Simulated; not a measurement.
# Cs2Hg2Cl6, r2SCAN: a self-consistent calculation at fixed positions

Program: an electronic-structure code (development build), plane waves with its own PAW datasets. The cell is a known structure type with other elements put in, then strained and with its atoms displaced. It was generated, and needn't be a real material.

## Input

Lengths are in Å, energies in eV and positions fractional. Keys for the starting density, mixing and convergence are left out.

```yaml
crystal:
  lattice:
    - [3.65785, 6.478607, 0.149721]
    - [-3.829605, 6.57777, 0.142231]
    - [0.006535, 0.147051, 6.496096]
  atoms:
    - { symbol: Cs, position: [0.333072, 0.339351, 0.642437] }
    - { symbol: Cs, position: [0.675738, 0.655666, 0.133968] }
    - { symbol: Hg, position: [0.000382, 0.993228, 0.376293] }
    - { symbol: Hg, position: [0.006747, 0.998617, 0.877814] }
    - { symbol: Cl, position: [0.32541, 0.842118, 0.627779] }
    - { symbol: Cl, position: [0.165859, 0.160942, 0.143332] }
    - { symbol: Cl, position: [0.836762, 0.328358, 0.641016] }
    - { symbol: Cl, position: [0.670532, 0.166262, 0.128143] }
    - { symbol: Cl, position: [0.831829, 0.833186, 0.629159] }
    - { symbol: Cl, position: [0.168218, 0.66855, 0.136476] }
kpoints:
  mp_grid: { grid: [3, 3, 3], shift: [0.0, 0.0, 0.0] }
magnetization:
  spin_polarized: false
scf:
  occupations: { method: fermi_dirac }
  lower_state_search: "off"
hamiltonian:
  pseudopotentials: { kind: paw }
  xc: r2scan
basis:
  ecutwfc: 500
```

## Result

- Free energy: -45542.6955 eV per cell, -4554.2695 eV per atom (its zero depends on the PAW datasets)
- Energy extrapolated to zero smearing: -45542.6955 eV per cell
- Valence electrons: 100
- k-points at the start of the run: 14
- Spin: not polarised

Electrons near each atom are the smooth valence density's integral over a sphere (radii in Å: Cs 1.40, Hg 1.40, Cl 1.28). The spheres may overlap, only waves up to 11 Å⁻¹ are summed, and the values aren't ionic charges.

| Atom | Electrons |
|---|---|
| Cs 1 | 6.67 |
| Cs 2 | 6.67 |
| Hg 3 | 18.43 |
| Hg 4 | 18.42 |
| Cl 5 | 6.21 |
| Cl 6 | 6.20 |
| Cl 7 | 6.19 |
| Cl 8 | 6.19 |
| Cl 9 | 6.19 |
| Cl 10 | 6.20 |

Long-wave Fourier components of the smooth valence density, as its integral over the cell times exp(-iG·r), in electrons:

| h k l | d, Å | Re | Im |
|---|---|---|---|
| 0 1 0 | 6.568 | 35.0 | 0.67 |
| 1 1 0 | 6.521 | 35.5 | -0.08 |
| 0 0 1 | 6.491 | 0.10 | -0.14 |
| 1 0 0 | 6.419 | 35.5 | -0.71 |
| 1 1 1 | 4.708 | 0.60 | -1.06 |
| 0 1 1 | 4.664 | 0.59 | -0.99 |
| 1 0 1 | 4.622 | 0.34 | -0.13 |
| 0 1 -1 | 4.571 | -1.45 | -0.60 |
| 1 0 -1 | 4.509 | -0.49 | 0.54 |
| 1 1 -1 | 4.500 | 0.22 | -0.55 |
| 1 2 0 | 3.804 | 28.6 | 0.07 |
| 1 -1 0 | 3.743 | 28.3 | -1.99 |
| 2 1 0 | 3.717 | 28.2 | -1.38 |
| 1 2 1 | 3.337 | 2.03 | -0.33 |

This state isn't known to be the ground state.
